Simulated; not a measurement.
# NdAg2In, PBE: a self-consistent calculation at fixed positions

Program: an electronic-structure code (development build), plane waves with its own PAW datasets. The cell is a slab in vacuum. It was generated, and needn't be a real material.

## Input

Lengths are in Å, energies in eV and positions fractional. Keys for the starting density, mixing and convergence are left out.

```yaml
crystal:
  lattice:
    - [5.042502, 0.0, 0.0]
    - [-2.514842, -8.356952, 0.0]
    - [0.0, 0.0, 18.48528071]
  atoms:
    - { symbol: Nd, position: [0.379759, 0.743892, 0.52568121] }
    - { symbol: Ag, position: [0.079647, 0.44256, 0.51033929] }
    - { symbol: Ag, position: [0.545651, 0.166055, 0.54017469] }
    - { symbol: In, position: [0.970133, 0.034824, 0.45982531] }
kpoints:
  mp_grid: { grid: [4, 2, 1], shift: [0.0, 0.5, 0.0] }
magnetization:
  spin_polarized: false
scf:
  occupations: { method: fermi_dirac, width: 0.0157 }
  lower_state_search: "off"
hamiltonian:
  pseudopotentials: { kind: paw }
  xc: pbe
efield:
  axis: 3
  dipole_correction: true
basis:
  ecutwfc: 420
```

## Result

- Free energy: -28103.5732 eV per cell, -7025.8933 eV per atom (its zero depends on the PAW datasets)
- Energy extrapolated to zero smearing: -28103.5520 eV per cell
- Valence electrons: 65
- k-points at the start of the run: 4
- Spin: not polarised

Electrons near each atom are the smooth valence density's integral over a sphere (radii in Å: Nd 1.40, Ag 1.40, In 1.40). The spheres may overlap, only waves up to 11 Å⁻¹ are summed, and the values aren't ionic charges.

| Atom | Electrons |
|---|---|
| Nd 1 | 11.50 |
| Ag 2 | 18.00 |
| Ag 3 | 17.88 |
| In 4 | 11.28 |

Long-wave Fourier components of the smooth valence density, as its integral over the cell times exp(-iG·r), in electrons:

| h k l | d, Å | Re | Im |
|---|---|---|---|
| 0 0 1 | 18.485 | -62.7 | 4.88 |
| 0 0 2 | 9.243 | 56.4 | -9.24 |
| 0 1 0 | 8.357 | 3.49 | -12.4 |
| 0 1 1 | 7.615 | -1.03 | 10.1 |
| 0 1 -1 | 7.615 | -4.53 | 13.6 |
| 0 1 2 | 6.199 | -2.47 | -7.15 |
| 0 1 -2 | 6.199 | 4.12 | -13.7 |
| 0 0 3 | 6.162 | -47.4 | 12.7 |
| 0 1 3 | 4.959 | 6.41 | 3.87 |
| 0 1 -3 | 4.959 | -2.55 | 12.7 |
| 1 0 0 | 4.829 | 1.65 | -7.94 |
| 1 -1 0 | 4.827 | -19.2 | 12.5 |
| 1 0 1 | 4.672 | -0.92 | 1.51 |
| 1 0 -1 | 4.672 | -2.78 | 14.3 |

This state isn't known to be the ground state.
